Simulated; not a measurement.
# VZn7F16, PBEsol: a self-consistent calculation at fixed positions

Program: an electronic-structure code (development build), plane waves with its own PAW datasets. The cell is a crystal's, with a point defect. It was generated, and needn't be a real material.

## Input

Lengths are in Å, energies in eV and positions fractional. Keys for the starting density, mixing and convergence are left out.

```yaml
crystal:
  lattice:
    - [4.71774699, 4.71774699, 0.0]
    - [-4.71774699, 4.71774699, 0.0]
    - [0.0, 0.0, 6.22742603]
  atoms:
    - { symbol: V, position: [0.0, 0.0, 0.0], spin: 2.0 }
    - { symbol: Zn, position: [0.0, 0.0, 0.5] }
    - { symbol: Zn, position: [0.5, 0.5, 0.0] }
    - { symbol: Zn, position: [0.5, 0.5, 0.5] }
    - { symbol: Zn, position: [0.5, 0.0, 0.25] }
    - { symbol: Zn, position: [0.5, 0.0, 0.75] }
    - { symbol: Zn, position: [0.0, 0.5, 0.25] }
    - { symbol: Zn, position: [0.0, 0.5, 0.75] }
    - { symbol: F, position: [0.304, 0.0, 0.0] }
    - { symbol: F, position: [0.304, 0.0, 0.5] }
    - { symbol: F, position: [0.804, 0.5, 0.0] }
    - { symbol: F, position: [0.804, 0.5, 0.5] }
    - { symbol: F, position: [0.696, 0.0, 0.0] }
    - { symbol: F, position: [0.696, 0.0, 0.5] }
    - { symbol: F, position: [0.196, 0.5, 0.0] }
    - { symbol: F, position: [0.196, 0.5, 0.5] }
    - { symbol: F, position: [0.5, 0.696, 0.25] }
    - { symbol: F, position: [0.5, 0.696, 0.75] }
    - { symbol: F, position: [0.0, 0.196, 0.25] }
    - { symbol: F, position: [0.0, 0.196, 0.75] }
    - { symbol: F, position: [0.5, 0.304, 0.25] }
    - { symbol: F, position: [0.5, 0.304, 0.75] }
    - { symbol: F, position: [0.0, 0.804, 0.25] }
    - { symbol: F, position: [0.0, 0.804, 0.75] }
kpoints:
  mp_grid: { grid: [3, 3, 3], shift: [0.5, 0.5, 0.0] }
magnetization:
  spin_polarized: true
scf:
  occupations: { method: fermi_dirac, width: 0.0779 }
hamiltonian:
  pseudopotentials: { kind: paw }
  xc: pbesol
basis:
  ecutwfc: 420
total_charge: 1
```

## Result

- Free energy: -38676.3107 eV per cell, -1611.5129 eV per atom (its zero depends on the PAW datasets)
- Energy extrapolated to zero smearing: -38676.2524 eV per cell
- Valence electrons: 208
- k-points at the start of the run: 8
- Spin: collinear

Electrons near each atom are the smooth valence density's integral over a sphere (radii in Å: V 1.40, Zn 1.40, F 0.96). The spheres may overlap, only waves up to 11 Å⁻¹ are summed, and the values aren't ionic charges. The spin moments are the program's own, from other spheres that don't overlap.

| Atom | Electrons | Spin moment, μB |
|---|---|---|
| V 1 | 12.29 | 1.59 |
| Zn 2 | 11.61 | 0.00 |
| Zn 3 | 11.60 | 0.00 |
| Zn 4 | 11.61 | 0.00 |
| Zn 5 | 11.60 | 0.00 |
| Zn 6 | 11.60 | 0.00 |
| Zn 7 | 11.60 | 0.00 |
| Zn 8 | 11.60 | 0.00 |
| F 9 | 6.72 | -0.01 |
| F 10 | 6.71 | 0.00 |
| F 11 | 6.72 | 0.00 |
| F 12 | 6.72 | 0.00 |
| F 13 | 6.72 | -0.01 |
| F 14 | 6.71 | 0.00 |
| F 15 | 6.72 | 0.00 |
| F 16 | 6.72 | 0.00 |
| F 17 | 6.72 | 0.00 |
| F 18 | 6.72 | 0.00 |
| F 19 | 6.71 | 0.00 |
| F 20 | 6.71 | 0.00 |
| F 21 | 6.72 | 0.00 |
| F 22 | 6.72 | 0.00 |
| F 23 | 6.71 | 0.00 |
| F 24 | 6.71 | 0.00 |

Long-wave Fourier components of the smooth valence density, as its integral over the cell times exp(-iG·r), in electrons:

| h k l | d, Å | Re | Im |
|---|---|---|---|
| 0 1 0 | 6.672 | 0.39 | 0.00 |
| 1 0 0 | 6.672 | 0.41 | 0.00 |
| 0 0 1 | 6.227 | 0.42 | 0.00 |
| 1 1 0 | 4.718 | 0.30 | 0.00 |
| 1 -1 0 | 4.718 | 0.30 | 0.00 |
| 0 1 1 | 4.553 | 0.15 | 0.00 |
| 0 1 -1 | 4.553 | 0.15 | 0.00 |
| 1 0 1 | 4.553 | 0.31 | 0.00 |
| 1 0 -1 | 4.553 | 0.31 | 0.00 |
| 1 1 1 | 3.760 | 0.10 | 0.00 |
| 1 1 -1 | 3.760 | 0.10 | 0.00 |
| 1 -1 1 | 3.760 | 0.10 | 0.00 |
| 1 -1 -1 | 3.760 | 0.10 | 0.00 |
| 0 2 0 | 3.336 | 80.3 | 0.00 |

This state isn't known to be the ground state.
